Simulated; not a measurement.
# F6TiRb2K, PBE: a self-consistent calculation at fixed positions

Program: an electronic-structure code (development build), plane waves with its own PAW datasets. The cell is disordered. It was generated, and needn't be a real material.

## Input

Lengths are in Å, energies in eV and positions fractional. Keys for the starting density, mixing and convergence are left out.

```yaml
crystal:
  lattice:
    - [5.80177, 1.088979, -0.559077]
    - [0.365679, 5.535946, -0.352039]
    - [-0.12778, 0.071469, 6.127278]
  atoms:
    - { symbol: F, position: [0.422059, 0.944125, 0.169356] }
    - { symbol: F, position: [0.564026, 0.10063, 0.73778] }
    - { symbol: F, position: [0.603622, 0.845046, 0.978485] }
    - { symbol: F, position: [0.357429, 0.056144, 0.892435] }
    - { symbol: F, position: [0.057697, 0.317222, 0.158515] }
    - { symbol: F, position: [0.462525, 0.395312, 0.826918] }
    - { symbol: Ti, position: [0.604934, 0.265516, 0.174133] }
    - { symbol: Rb, position: [0.331162, 0.731751, 0.517368] }
    - { symbol: Rb, position: [0.931328, 0.347835, 0.632832] }
    - { symbol: K, position: [0.033423, 0.845678, 0.995231] }
kpoints:
  mp_grid: { grid: [3, 4, 3], shift: [0.5, 0.5, 0.5] }
magnetization:
  spin_polarized: false
scf:
  occupations: { method: fermi_dirac }
  lower_state_search: "off"
hamiltonian:
  pseudopotentials: { kind: paw }
  xc: pbe
basis:
  ecutwfc: 420
```

## Result

- Free energy: -15411.0930 eV per cell, -1541.1093 eV per atom (its zero depends on the PAW datasets)
- Energy extrapolated to zero smearing: -15410.8561 eV per cell
- Valence electrons: 81
- k-points at the start of the run: 18
- Spin: not polarised

Electrons near each atom are the smooth valence density's integral over a sphere (radii in Å: F 0.96, Ti 1.40, Rb 1.40, K 1.40). The spheres may overlap, only waves up to 11 Å⁻¹ are summed, and the values aren't ionic charges.

| Atom | Electrons |
|---|---|
| F 1 | 6.70 |
| F 2 | 6.67 |
| F 3 | 6.71 |
| F 4 | 6.73 |
| F 5 | 6.61 |
| F 6 | 6.68 |
| Ti 7 | 10.34 |
| Rb 8 | 7.49 |
| Rb 9 | 7.46 |
| K 10 | 7.88 |

Long-wave Fourier components of the smooth valence density, as the integral over the cell of the density times exp(-iG·r), in electrons:

| h k l | d, Å | Re | Im |
|---|---|---|---|
| 0 0 1 | 6.088 | 21.7 | 3.36 |
| 1 0 0 | 5.706 | -19.4 | -4.17 |
| 0 1 0 | 5.376 | 11.8 | -11.2 |
| 1 1 0 | 4.514 | -3.92 | -1.35 |
| 1 0 -1 | 4.394 | -7.84 | 5.42 |
| 0 1 -1 | 4.082 | 12.9 | -1.46 |
| 0 1 1 | 3.980 | 12.1 | -1.12 |
| 1 0 1 | 3.965 | -6.62 | -3.65 |
| 1 1 -1 | 3.819 | -3.90 | 7.09 |
| 1 -1 0 | 3.502 | -18.2 | -4.80 |
| 1 1 1 | 3.460 | -14.3 | 3.31 |
| 1 -1 -1 | 3.098 | 2.88 | -12.2 |
| 0 0 2 | 3.044 | -2.74 | -9.93 |
| 1 -1 1 | 2.976 | 7.59 | -4.51 |

This state isn't known to be the ground state.
